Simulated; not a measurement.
# K2C2, r2SCAN: a self-consistent calculation at fixed positions

Program: an electronic-structure code (development build), plane waves with its own PAW datasets. The cell matches entry 1537184 of the Crystallography Open Database, at 0.982 times its volume per atom.

## Input

Lengths are in Å, energies in eV and positions fractional. Keys for the starting density, mixing and convergence are left out.

```yaml
crystal:
  lattice:
    - [3.95540289, 2.28081649, 0.0]
    - [3.95540289, -2.28081649, 0.0]
    - [5.27194582, 0.0, -7.44583724]
  atoms:
    - { symbol: K, position: [0.0, 0.0, 0.0] }
    - { symbol: K, position: [0.0, 0.0, 0.5] }
    - { symbol: C, position: [0.5, 0.5, 0.75] }
    - { symbol: C, position: [0.5, 0.5, 0.25] }
kpoints:
  mp_grid: { grid: [5, 5, 3], shift: [0.0, 0.0, 0.0] }
magnetization:
  spin_polarized: false
scf:
  occupations: { method: fermi_dirac }
  lower_state_search: "off"
hamiltonian:
  pseudopotentials: { kind: paw }
  xc: r2scan
basis:
  ecutwfc: 500
```

## Result

- Free energy: -3576.4116 eV per cell, -894.1029 eV per atom (its zero depends on the PAW datasets)
- Energy extrapolated to zero smearing: -3576.2167 eV per cell
- Valence electrons: 26
- k-points at the start of the run: 24
- Spin: not polarised

Electrons near each atom are the smooth valence density's integral over a sphere (radii in Å: K 1.40, C 1.06). The spheres may overlap, only waves up to 11 Å⁻¹ are summed, and the values aren't ionic charges.

| Atom | Electrons |
|---|---|
| K 1 | 7.81 |
| K 2 | 7.81 |
| C 3 | 3.03 |
| C 4 | 3.03 |

Long-wave Fourier components of the smooth valence density, as its integral over the cell times exp(-iG·r), in electrons:

| h k l | d, Å | Re | Im |
|---|---|---|---|
| 1 1 2 | 3.728 | 6.38 | 0.00 |
| 0 1 0 | 3.726 | 6.38 | 0.00 |
| 1 0 0 | 3.726 | 6.38 | 0.00 |
| 0 0 2 | 3.723 | 6.37 | 0.00 |
| 1 1 0 | 3.228 | 15.5 | 0.00 |
| 1 0 2 | 3.226 | 15.5 | 0.00 |
| 0 1 2 | 3.226 | 15.5 | 0.00 |
| 1 2 2 | 2.283 | 10.1 | 0.00 |
| 2 1 2 | 2.283 | 10.1 | 0.00 |
| 1 -1 0 | 2.281 | 10.1 | 0.00 |
| 1 1 4 | 2.281 | 10.1 | 0.00 |
| 0 1 -2 | 2.280 | 10.1 | 0.00 |
| 1 0 -2 | 2.280 | 10.1 | 0.00 |
| 2 2 2 | 1.948 | 3.70 | 0.00 |

This state isn't known to be the ground state.
